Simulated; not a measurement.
# EuO, a composed functional: a self-consistent calculation at fixed positions

Program: an electronic-structure code (development build), plane waves with its own PAW datasets. The cell is a known structure type with other elements put in, at an estimated volume. It was generated, and needn't be a real material.

## Input

Lengths are in Å, energies in eV and positions fractional. Keys for the starting density, mixing and convergence are left out.

```yaml
crystal:
  lattice:
    - [0.0, 2.780861, 2.780861]
    - [2.780861, 0.0, 2.780861]
    - [2.780861, 2.780861, 0.0]
  atoms:
    - { symbol: Eu, position: [0.0, 0.0, 0.0] }
    - { symbol: O, position: [0.5, 0.5, 0.5] }
kpoints:
  mp_grid: { grid: [3, 3, 3], shift: [0, 0, 0] }
magnetization:
  spin_polarized: false
scf:
  occupations: { method: fermi_dirac }
hamiltonian:
  pseudopotentials: { kind: paw }
  xc:
    exchange: pbe
    correlation: pbe
    exx: { coeff: 0.243, omega: 0.24 }
basis:
  ecutwfc: 420
```

## Result

The hybrid ran on the mesh above. Its free energy and density were then corrected to a 6×6×6 mesh, by adding the change that a PBE run showed between the two meshes.

- Free energy: -9329.5352 eV per cell, -4664.7676 eV per atom (its zero depends on the PAW datasets)
- Valence electrons: 23
- Spin: not polarised

Electrons near each atom are the smooth valence density's integral over a sphere (radii in Å: Eu 1.40, O 0.95). The spheres may overlap, only waves up to 11 Å⁻¹ are summed, and the values aren't ionic charges.

| Atom | Electrons |
|---|---|
| Eu 1 | 14.56 |
| O 2 | 5.52 |

Long-wave Fourier components of the smooth valence density, as its integral over the cell times exp(-iG·r), in electrons:

| h k l | d, Å | Re | Im |
|---|---|---|---|
| 0 0 1 | 3.211 | 5.42 | 0.00 |
| 0 1 0 | 3.211 | 5.42 | 0.00 |
| 1 0 0 | 3.211 | 5.42 | 0.00 |
| 1 1 1 | 3.211 | 5.42 | 0.00 |
| 0 1 1 | 2.781 | 13.3 | 0.00 |
| 1 0 1 | 2.781 | 13.3 | 0.00 |
| 1 1 0 | 2.781 | 13.3 | 0.00 |
| 1 2 1 | 1.966 | 8.64 | 0.00 |
| 2 1 1 | 1.966 | 8.64 | 0.00 |
| 0 1 -1 | 1.966 | 8.64 | 0.00 |
| 1 0 -1 | 1.966 | 8.64 | 0.00 |
| 1 1 2 | 1.966 | 8.64 | 0.00 |
| 1 -1 0 | 1.966 | 8.64 | 0.00 |
| 1 1 -1 | 1.677 | 2.10 | 0.00 |

A later search on this cell and these settings reached a lower state, so the state above isn't the ground state.
